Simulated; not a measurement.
# S4Sb4I4, r2SCAN: a self-consistent calculation at fixed positions

Program: an electronic-structure code (development build), plane waves with its own PAW datasets. The cell matches entry 1537520 of the Crystallography Open Database, at 0.991 times its volume per atom.

## Input

Lengths are in Å, energies in eV and positions fractional. Keys for the starting density, mixing and convergence are left out.

```yaml
crystal:
  lattice:
    - [8.495507, 0.0, 0.0]
    - [0.0, 10.100878, 0.0]
    - [0.0, 0.0, 4.088213]
  atoms:
    - { symbol: S, position: [0.8404, 0.0498, 0.25] }
    - { symbol: S, position: [0.1596, 0.9502, 0.75] }
    - { symbol: S, position: [0.3404, 0.4502, 0.25] }
    - { symbol: S, position: [0.6596, 0.5498, 0.75] }
    - { symbol: Sb, position: [0.1189, 0.1243, 0.25] }
    - { symbol: Sb, position: [0.8811, 0.8757, 0.75] }
    - { symbol: Sb, position: [0.6189, 0.3757, 0.25] }
    - { symbol: Sb, position: [0.3811, 0.6243, 0.75] }
    - { symbol: I, position: [0.508, 0.8276, 0.25] }
    - { symbol: I, position: [0.492, 0.1724, 0.75] }
    - { symbol: I, position: [0.008, 0.6724, 0.25] }
    - { symbol: I, position: [0.992, 0.3276, 0.75] }
kpoints:
  mp_grid: { grid: [2, 2, 5], shift: [0.0, 0.5, 0.0] }
magnetization:
  spin_polarized: false
scf:
  occupations: { method: fermi_dirac }
  lower_state_search: "off"
hamiltonian:
  pseudopotentials: { kind: paw }
  xc: r2scan
basis:
  ecutwfc: 500
```

## Result

- Free energy: -59736.0895 eV per cell, -4978.0075 eV per atom (its zero depends on the PAW datasets)
- Energy extrapolated to zero smearing: -59736.0894 eV per cell
- Valence electrons: 152
- k-points at the start of the run: 6
- Spin: not polarised

Electrons near each atom are the smooth valence density's integral over a sphere (radii in Å: S 1.32, Sb 1.40, I 1.40). The spheres may overlap, only waves up to 11 Å⁻¹ are summed, and the values aren't ionic charges.

| Atom | Electrons |
|---|---|
| S 1 | 5.29 |
| S 2 | 5.29 |
| S 3 | 5.29 |
| S 4 | 5.29 |
| Sb 5 | 12.87 |
| Sb 6 | 12.87 |
| Sb 7 | 12.87 |
| Sb 8 | 12.87 |
| I 9 | 15.09 |
| I 10 | 15.09 |
| I 11 | 15.09 |
| I 12 | 15.09 |

Long-wave Fourier components of the smooth valence density, as its integral over the cell times exp(-iG·r), in electrons:

| h k l | d, Å | Re | Im |
|---|---|---|---|
| 1 1 0 | 6.502 | 9.23 | 0.00 |
| 1 -1 0 | 6.502 | 9.23 | 0.00 |
| 0 2 0 | 5.050 | -16.3 | 0.00 |
| 1 2 0 | 4.341 | -24.3 | 0.00 |
| 1 -2 0 | 4.341 | 24.3 | 0.00 |
| 2 0 0 | 4.248 | 47.6 | 0.00 |
| 2 1 0 | 3.916 | -21.1 | 0.00 |
| 2 -1 0 | 3.916 | 21.1 | 0.00 |
| 0 1 1 | 3.790 | 9.02 | 0.00 |
| 0 1 -1 | 3.790 | -9.02 | 0.00 |
| 1 1 1 | 3.461 | -7.45 | 0.00 |
| 1 1 -1 | 3.461 | 7.45 | 0.00 |
| 1 -1 1 | 3.461 | -7.45 | 0.00 |
| 1 -1 -1 | 3.461 | 7.45 | 0.00 |

This state isn't known to be the ground state.
